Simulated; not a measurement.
# Ho2Ba4Sb2O12, PBE: a self-consistent calculation at fixed positions

Program: an electronic-structure code (development build), plane waves with its own PAW datasets. The cell is a slab in vacuum. It was generated, and needn't be a real material.

## Input

Lengths are in Å, energies in eV and positions fractional. Keys for the starting density, mixing and convergence are left out.

```yaml
crystal:
  lattice:
    - [5.888015, 0.0, 0.0]
    - [2.79907, -5.078585, 0.0]
    - [0.0, 0.0, 24.160253]
  atoms:
    - { symbol: Ho, position: [0.541668, 0.540904, 0.02755], spin: 4.0 }
    - { symbol: Ho, position: [0.894474, 0.816899, 0.233049], spin: 4.0 }
    - { symbol: Ba, position: [0.562369, 0.489422, 0.181584] }
    - { symbol: Ba, position: [0.92058, 0.771965, 0.386248] }
    - { symbol: Ba, position: [0.876345, 0.859667, 0.077089] }
    - { symbol: Ba, position: [0.241696, 0.125802, 0.285244] }
    - { symbol: Sb, position: [0.218334, 0.16715, 0.127885] }
    - { symbol: Sb, position: [0.569877, 0.448418, 0.334927] }
    - { symbol: O, position: [0.538671, 0.005154, 0.177335] }
    - { symbol: O, position: [0.897593, 0.284291, 0.384769] }
    - { symbol: O, position: [0.069421, 0.472704, 0.179196] }
    - { symbol: O, position: [0.426661, 0.743383, 0.385466] }
    - { symbol: O, position: [0.902289, 0.348567, 0.079654] }
    - { symbol: O, position: [0.250448, 0.61864, 0.287037] }
    - { symbol: O, position: [0.374068, 0.872781, 0.079493] }
    - { symbol: O, position: [0.728686, 0.149041, 0.287453] }
    - { symbol: O, position: [0.366678, 0.352874, 0.079098] }
    - { symbol: O, position: [0.730356, 0.623055, 0.28674] }
    - { symbol: O, position: [0.05678, 0.010356, 0.177366] }
    - { symbol: O, position: [0.426194, 0.279648, 0.38222] }
kpoints:
  mp_grid: { grid: [4, 4, 1], shift: [0.0, 0.5, 0.0] }
magnetization:
  spin_polarized: true
scf:
  occupations: { method: fermi_dirac, width: 0.1053 }
hamiltonian:
  pseudopotentials: { kind: paw }
  xc: pbe
basis:
  ecutwfc: 420
```

## Result

- Free energy: -66228.7394 eV per cell, -3311.4370 eV per atom (its zero depends on the PAW datasets)
- Energy extrapolated to zero smearing: -66228.6027 eV per cell
- Valence electrons: 184
- k-points at the start of the run: 8
- Spin: collinear
- Total spin moment of the cell: about 8.6 μB

Electrons near each atom are the smooth valence density's integral over a sphere (radii in Å: Ho 1.40, Ba 1.40, Sb 1.40, O 0.95). The spheres may overlap, only waves up to 11 Å⁻¹ are summed, and the values aren't ionic charges. The spin moments are the program's own, from other spheres that don't overlap.

| Atom | Electrons | Spin moment, μB |
|---|---|---|
| Ho 1 | 19.11 | 3.34 |
| Ho 2 | 19.15 | 3.85 |
| Ba 3 | 7.37 | 0.00 |
| Ba 4 | 7.32 | 0.00 |
| Ba 5 | 7.35 | 0.00 |
| Ba 6 | 7.36 | 0.00 |
| Sb 7 | 13.95 | 0.00 |
| Sb 8 | 14.10 | 0.00 |
| O 9 | 5.69 | 0.01 |
| O 10 | 5.50 | 0.40 |
| O 11 | 5.72 | 0.01 |
| O 12 | 5.57 | 0.33 |
| O 13 | 5.69 | 0.00 |
| O 14 | 5.71 | 0.02 |
| O 15 | 5.78 | 0.00 |
| O 16 | 5.79 | 0.03 |
| O 17 | 5.67 | 0.00 |
| O 18 | 5.70 | 0.03 |
| O 19 | 5.71 | 0.01 |
| O 20 | 5.58 | 0.30 |

Long-wave Fourier components of the smooth valence density, as its integral over the cell times exp(-iG·r), in electrons:

| h k l | d, Å | Re | Im |
|---|---|---|---|
| 0 0 1 | 24.160 | 34.6 | -131 |
| 0 0 2 | 12.080 | -31.3 | -17.6 |
| 0 0 3 | 8.053 | 22.2 | -22.0 |
| 0 0 4 | 6.040 | -12.5 | -25.9 |
| 1 0 0 | 5.157 | -12.1 | 8.18 |
| 0 1 0 | 5.079 | -16.3 | 3.74 |
| 1 0 1 | 5.043 | -0.22 | -8.20 |
| 1 0 -1 | 5.043 | -13.5 | -4.81 |
| 1 1 0 | 5.031 | 13.9 | -1.50 |
| 0 1 1 | 4.970 | -0.47 | 2.27 |
| 0 1 -1 | 4.970 | -6.93 | -3.35 |
| 1 1 1 | 4.925 | 7.10 | -14.6 |
| 1 1 -1 | 4.925 | -7.21 | -9.18 |
| 0 0 5 | 4.832 | 6.53 | -7.74 |

This state isn't known to be the ground state. An open f shell has many self-consistent states, and a run often ends in a higher one.
